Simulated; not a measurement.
# CuB15N16, PBE +U: a self-consistent calculation at fixed positions

Program: an electronic-structure code (development build), plane waves with its own PAW datasets. The cell is a slab in vacuum. It was generated, and needn't be a real material.

## Input

Lengths are in Å, energies in eV and positions fractional. Keys for the starting density, mixing and convergence are left out.

```yaml
crystal:
  lattice:
    - [10.12454972, 0.0, 0.0]
    - [-5.06227486, 8.76811726, 0.0]
    - [0.0, 0.0, 12.0]
  atoms:
    - { symbol: Cu, position: [0.0, 0.0, 0.5], spin: 2.0 }
    - { symbol: B, position: [0.0, 0.25, 0.5] }
    - { symbol: B, position: [0.0, 0.5, 0.5] }
    - { symbol: B, position: [0.0, 0.75, 0.5] }
    - { symbol: B, position: [0.25, 0.0, 0.5] }
    - { symbol: B, position: [0.25, 0.25, 0.5] }
    - { symbol: B, position: [0.25, 0.5, 0.5] }
    - { symbol: B, position: [0.25, 0.75, 0.5] }
    - { symbol: B, position: [0.5, 0.0, 0.5] }
    - { symbol: B, position: [0.5, 0.25, 0.5] }
    - { symbol: B, position: [0.5, 0.5, 0.5] }
    - { symbol: B, position: [0.5, 0.75, 0.5] }
    - { symbol: B, position: [0.75, 0.0, 0.5] }
    - { symbol: B, position: [0.75, 0.25, 0.5] }
    - { symbol: B, position: [0.75, 0.5, 0.5] }
    - { symbol: B, position: [0.75, 0.75, 0.5] }
    - { symbol: "N", position: [0.089338684, 0.178677368, 0.5] }
    - { symbol: "N", position: [0.083333333, 0.416666667, 0.5] }
    - { symbol: "N", position: [0.083333333, 0.666666667, 0.5] }
    - { symbol: "N", position: [0.089338684, 0.910661316, 0.5] }
    - { symbol: "N", position: [0.333333333, 0.166666667, 0.5] }
    - { symbol: "N", position: [0.333333333, 0.416666667, 0.5] }
    - { symbol: "N", position: [0.333333333, 0.666666667, 0.5] }
    - { symbol: "N", position: [0.333333333, 0.916666667, 0.5] }
    - { symbol: "N", position: [0.583333333, 0.166666667, 0.5] }
    - { symbol: "N", position: [0.583333333, 0.416666667, 0.5] }
    - { symbol: "N", position: [0.583333333, 0.666666667, 0.5] }
    - { symbol: "N", position: [0.583333333, 0.916666667, 0.5] }
    - { symbol: "N", position: [0.833333333, 0.166666667, 0.5] }
    - { symbol: "N", position: [0.833333333, 0.416666667, 0.5] }
    - { symbol: "N", position: [0.833333333, 0.666666667, 0.5] }
    - { symbol: "N", position: [0.821322632, 0.910661316, 0.5] }
kpoints:
  mp_grid: { grid: [2, 2, 1], shift: [0.0, 0.0, 0.0] }
magnetization:
  spin_polarized: true
scf:
  occupations: { method: gaussian, width: 0.0114 }
hamiltonian:
  pseudopotentials: { kind: paw }
  xc: pbe
  hubbard:
    projectors: all-electron-ortho-atomic
    sites: [{ species: Cu, l: d, u_eff: 5.07 }]
basis:
  ecutwfc: 420
```

## Result

- Free energy: -15135.7219 eV per cell, -472.9913 eV per atom (its zero depends on the PAW datasets)
- Energy extrapolated to zero smearing: -15135.7219 eV per cell
- Valence electrons: 144
- k-points at the start of the run: 2
- Spin: collinear
- Total spin moment of the cell: about 2.0 μB

Electrons near each atom are the smooth valence density's integral over a sphere (radii in Å: Cu 1.40, B 1.15, N 1.02). The spheres may overlap, only waves up to 11 Å⁻¹ are summed, and the values aren't ionic charges. The spin moments are the program's own, from other spheres that don't overlap.

| Atom | Electrons | Spin moment, μB |
|---|---|---|
| Cu 1 | 21.73 | 0.61 |
| B 2 | 4.50 | 0.01 |
| B 3 | 4.36 | 0.00 |
| B 4 | 4.50 | 0.01 |
| B 5 | 4.50 | 0.01 |
| B 6 | 4.50 | 0.01 |
| B 7 | 4.36 | 0.00 |
| B 8 | 4.36 | 0.00 |
| B 9 | 4.36 | 0.00 |
| B 10 | 4.35 | 0.00 |
| B 11 | 4.36 | 0.00 |
| B 12 | 4.36 | 0.00 |
| B 13 | 4.50 | 0.01 |
| B 14 | 4.35 | 0.00 |
| B 15 | 4.35 | 0.00 |
| B 16 | 4.50 | 0.01 |
| N 17 | 5.73 | 0.18 |
| N 18 | 5.47 | 0.02 |
| N 19 | 5.47 | 0.02 |
| N 20 | 5.73 | 0.18 |
| N 21 | 5.47 | 0.01 |
| N 22 | 5.47 | 0.02 |
| N 23 | 5.47 | 0.00 |
| N 24 | 5.47 | 0.02 |
| N 25 | 5.47 | 0.00 |
| N 26 | 5.47 | 0.00 |
| N 27 | 5.47 | 0.02 |
| N 28 | 5.47 | 0.02 |
| N 29 | 5.47 | 0.01 |
| N 30 | 5.47 | 0.00 |
| N 31 | 5.47 | 0.01 |
| N 32 | 5.73 | 0.18 |

Eigenvalues of the Hubbard occupation matrices (spin up; spin down):

- Cu 1 3d: 0.97 0.98 0.98 0.99 0.99; 0.69 0.69 0.97 0.99 0.99

Long-wave Fourier components of the smooth valence density, as its integral over the cell times exp(-iG·r), in electrons:

| h k l | d, Å | Re | Im |
|---|---|---|---|
| 0 0 1 | 12.000 | -139 | 0.00 |
| 0 1 0 | 8.768 | 15.0 | 0.16 |
| 1 0 0 | 8.768 | 15.0 | -0.16 |
| 1 -1 0 | 8.768 | 15.0 | 0.16 |
| 0 1 1 | 7.080 | -14.9 | -0.15 |
| 0 1 -1 | 7.080 | -14.9 | -0.15 |
| 1 0 1 | 7.080 | -14.9 | 0.15 |
| 1 0 -1 | 7.080 | -14.9 | 0.15 |
| 1 -1 1 | 7.080 | -14.9 | -0.15 |
| 1 -1 -1 | 7.080 | -14.9 | -0.15 |
| 0 0 2 | 6.000 | 126 | 0.00 |
| 1 1 0 | 5.062 | 13.8 | 0.00 |
| 1 -2 0 | 5.062 | 13.8 | 0.00 |
| 2 -1 0 | 5.062 | 13.8 | 0.00 |

This state isn't known to be the ground state.
